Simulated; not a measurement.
# Sn2P2O6H2, r2SCAN: a self-consistent calculation at fixed positions

Program: an electronic-structure code (development build), plane waves with its own PAW datasets. The cell is a known structure type with other elements put in, at an estimated volume, with no exact symmetry. It was generated, and needn't be a real material.

## Input

Lengths are in Å, energies in eV and positions fractional. Keys for the starting density, mixing and convergence are left out.

```yaml
crystal:
  lattice:
    - [4.58341219, -0.18713543, 4.14776458]
    - [3.50840825, -6.16325799, 0.24627165]
    - [2.28667956, 0.10305099, -4.05994892]
  atoms:
    - { symbol: Sn, position: [0.761188, 0.27172, 0.825787] }
    - { symbol: Sn, position: [0.029627, 0.726296, 0.58052] }
    - { symbol: P, position: [0.340395, 0.295445, 0.211396] }
    - { symbol: P, position: [0.656537, 0.724078, 0.031879] }
    - { symbol: O, position: [0.573677, 0.156855, 0.196523] }
    - { symbol: O, position: [0.792124, 0.835063, 0.839973] }
    - { symbol: O, position: [0.140624, 0.450146, 0.998572] }
    - { symbol: O, position: [0.599694, 0.567036, 0.911601] }
    - { symbol: O, position: [0.375607, 0.404989, 0.444907] }
    - { symbol: O, position: [0.79958, 0.600225, 0.348061] }
    - { symbol: H, position: [0.255573, 0.148667, 0.379009] }
    - { symbol: H, position: [0.420282, 0.854714, 0.97849] }
kpoints:
  mp_grid: { grid: [4, 3, 4], shift: [0.5, 0.0, 0.0] }
magnetization:
  spin_polarized: false
scf:
  occupations: { method: fermi_dirac }
  lower_state_search: "off"
hamiltonian:
  pseudopotentials: { kind: paw }
  xc: r2scan
basis:
  ecutwfc: 500
```

## Result

- Free energy: -17037.3806 eV per cell, -1419.7817 eV per atom (its zero depends on the PAW datasets)
- Energy extrapolated to zero smearing: -17037.3806 eV per cell
- Valence electrons: 76
- k-points at the start of the run: 24
- Spin: not polarised

Electrons near each atom are the smooth valence density's integral over a sphere (radii in Å: Sn 1.40, P 1.39, O 0.95, H 0.66). The spheres may overlap, only waves up to 11 Å⁻¹ are summed, and the values aren't ionic charges.

| Atom | Electrons |
|---|---|
| Sn 1 | 12.01 |
| Sn 2 | 12.13 |
| P 3 | 11.40 |
| P 4 | 9.35 |
| O 5 | 6.06 |
| O 6 | 5.83 |
| O 7 | 6.28 |
| O 8 | 6.04 |
| O 9 | 5.98 |
| O 10 | 6.06 |
| H 11 | 0.74 |
| H 12 | 0.87 |

Long-wave Fourier components of the smooth valence density, as its integral over the cell times exp(-iG·r), in electrons:

| h k l | d, Å | Re | Im |
|---|---|---|---|
| 0 1 0 | 6.110 | -17.6 | 0.91 |
| 1 1 0 | 5.519 | -3.98 | 17.9 |
| 1 0 0 | 5.293 | 0.65 | 15.8 |
| 0 0 1 | 4.304 | 5.50 | 6.46 |
| 0 1 1 | 4.214 | -5.97 | -7.54 |
| 1 0 -1 | 4.082 | 1.92 | 0.41 |
| 1 1 -1 | 3.501 | -2.00 | -22.7 |
| 1 2 0 | 3.460 | 1.36 | -8.72 |
| 1 -1 -1 | 3.297 | 0.27 | 18.0 |
| 1 1 1 | 3.296 | 1.04 | 1.32 |
| 1 -1 0 | 3.295 | 1.53 | -9.80 |
| 0 1 -1 | 3.083 | 5.16 | -7.31 |
| 0 2 0 | 3.055 | -13.3 | -0.94 |
| 2 1 0 | 3.011 | 5.22 | 11.4 |

This state isn't known to be the ground state.
